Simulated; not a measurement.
# BaBr3, r2SCAN: a self-consistent calculation at fixed positions

Program: an electronic-structure code (development build), plane waves with its own PAW datasets. The system is an isolated atom, molecule or cluster in a periodic box.

## Input

Lengths are in Å, energies in eV and positions fractional. Keys for the starting density, mixing and convergence are left out.

```yaml
crystal:
  lattice:
    - [14.252785, 0.0, 0.0]
    - [0.0, 14.252785, 0.0]
    - [0.0, 0.0, 14.252785]
  atoms:
    - { symbol: Ba, position: [0.5, 0.5, 0.5] }
    - { symbol: Br, position: [0.712469755, 0.5, 0.587286147] }
    - { symbol: Br, position: [0.393765123, 0.684004205, 0.587286147] }
    - { symbol: Br, position: [0.393765123, 0.315995795, 0.587286147] }
kpoints:
  mp_grid: { grid: [1, 1, 1], shift: [0.0, 0.0, 0.0] }
magnetization:
  spin_polarized: false
scf:
  occupations: { method: fermi_dirac, width: 0.0238 }
  lower_state_search: "off"
hamiltonian:
  pseudopotentials: { kind: paw }
  xc: r2scan
total_charge: -1
basis:
  ecutwfc: 500
```

## Result

- Free energy: -14352.3514 eV per cell, -3588.0879 eV per atom (its zero depends on the PAW datasets)
- Energy extrapolated to zero smearing: -14352.3514 eV per cell
- Valence electrons: 32
- k-points at the start of the run: 1
- Spin: not polarised

Electrons near each atom are the smooth valence density's integral over a sphere (radii in Å: Ba 1.40, Br 1.40). The spheres may overlap, only waves up to 11 Å⁻¹ are summed, and the values aren't ionic charges.

| Atom | Electrons |
|---|---|
| Ba 1 | 7.27 |
| Br 2 | 6.06 |
| Br 3 | 6.06 |
| Br 4 | 6.06 |

Long-wave Fourier components of the smooth valence density, as its integral over the cell times exp(-iG·r), in electrons:

| h k l | d, Å | Re | Im |
|---|---|---|---|
| 0 0 1 | 14.253 | -27.4 | 11.5 |
| 0 1 0 | 14.253 | -21.8 | 0.00 |
| 1 0 0 | 14.253 | -21.8 | -1.93 |
| 0 1 1 | 10.078 | 19.0 | -6.65 |
| 0 1 -1 | 10.078 | 19.0 | 6.65 |
| 1 0 1 | 10.078 | 20.0 | -5.07 |
| 1 0 -1 | 10.078 | 18.1 | 8.23 |
| 1 1 0 | 10.078 | 14.2 | -3.30 |
| 1 -1 0 | 10.078 | 14.2 | -3.30 |
| 1 1 1 | 8.229 | -11.2 | 5.80 |
| 1 1 -1 | 8.229 | -14.4 | -0.40 |
| 1 -1 1 | 8.229 | -11.2 | 5.80 |
| 1 -1 -1 | 8.229 | -14.4 | -0.40 |
| 0 0 2 | 7.126 | 16.5 | -17.1 |

This state isn't known to be the ground state.
